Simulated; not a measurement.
# Na2Fe2Cl6, r2SCAN: a self-consistent calculation at fixed positions

Program: an electronic-structure code (development build), plane waves with its own PAW datasets. The cell is a known structure type with other elements put in, at an estimated volume. It was generated, and needn't be a real material.

## Input

Lengths are in Å, energies in eV and positions fractional. Keys for the starting density, mixing and convergence are left out.

```yaml
crystal:
  lattice:
    - [3.804235, 0.0, 0.0]
    - [1.902118, -6.188578, 0.0]
    - [0.0, 0.0, -9.043082]
  atoms:
    - { symbol: Na, position: [0.7457, 0.5086, 0.75] }
    - { symbol: Na, position: [0.2543, 0.4914, 0.25] }
    - { symbol: Fe, position: [0.0, 0.0, 0.0], spin: 4.0 }
    - { symbol: Fe, position: [0.0, 0.0, 0.5], spin: -4.0 }
    - { symbol: Cl, position: [0.0842, 0.8316, 0.75] }
    - { symbol: Cl, position: [0.9158, 0.1684, 0.25] }
    - { symbol: Cl, position: [0.6278, 0.7444, 0.0563] }
    - { symbol: Cl, position: [0.3722, 0.2556, 0.5563] }
    - { symbol: Cl, position: [0.3722, 0.2556, 0.9437] }
    - { symbol: Cl, position: [0.6278, 0.7444, 0.4437] }
kpoints:
  mp_grid: { grid: [5, 3, 2], shift: [0.5, 0.5, 0.0] }
magnetization:
  spin_polarized: true
scf:
  occupations: { method: fermi_dirac }
hamiltonian:
  pseudopotentials: { kind: paw }
  xc: r2scan
basis:
  ecutwfc: 500
```

## Result

- Free energy: -18464.8372 eV per cell, -1846.4837 eV per atom (its zero depends on the PAW datasets)
- Energy extrapolated to zero smearing: -18464.8339 eV per cell
- Valence electrons: 92
- k-points at the start of the run: 16
- Spin: collinear
- Total spin moment of the cell: about 0.0 μB

Electrons near each atom are the smooth valence density's integral over a sphere (radii in Å: Na 1.40, Fe 1.40, Cl 1.28). The spheres may overlap, only waves up to 11 Å⁻¹ are summed, and the values aren't ionic charges. The spin moments are the program's own, from other spheres that don't overlap.

| Atom | Electrons | Spin moment, μB |
|---|---|---|
| Na 1 | 8.19 | 0.00 |
| Na 2 | 8.19 | 0.00 |
| Fe 3 | 14.97 | 3.56 |
| Fe 4 | 14.97 | -3.56 |
| Cl 5 | 6.28 | 0.00 |
| Cl 6 | 6.28 | 0.00 |
| Cl 7 | 6.26 | 0.07 |
| Cl 8 | 6.26 | -0.07 |
| Cl 9 | 6.26 | 0.07 |
| Cl 10 | 6.26 | -0.07 |

Long-wave Fourier components of the smooth valence density, as its integral over the cell times exp(-iG·r), in electrons:

| h k l | d, Å | Re | Im |
|---|---|---|---|
| 0 1 0 | 6.189 | 17.7 | 0.00 |
| 0 1 1 | 5.107 | -2.82 | 0.00 |
| 0 1 -1 | 5.107 | 2.82 | 0.00 |
| 0 0 2 | 4.521 | 17.0 | 0.00 |
| 0 1 2 | 3.651 | 34.1 | 0.00 |
| 0 1 -2 | 3.651 | 34.1 | 0.00 |
| 1 0 0 | 3.636 | 19.4 | 0.00 |
| 1 1 0 | 3.636 | 19.4 | 0.00 |
| 1 0 1 | 3.374 | -5.65 | 0.00 |
| 1 0 -1 | 3.374 | 5.65 | 0.00 |
| 1 1 1 | 3.374 | 5.65 | 0.00 |
| 1 1 -1 | 3.374 | -5.65 | 0.00 |
| 0 2 0 | 3.094 | 17.7 | 0.00 |
| 0 2 1 | 2.928 | -4.57 | 0.00 |

This state isn't known to be the ground state.
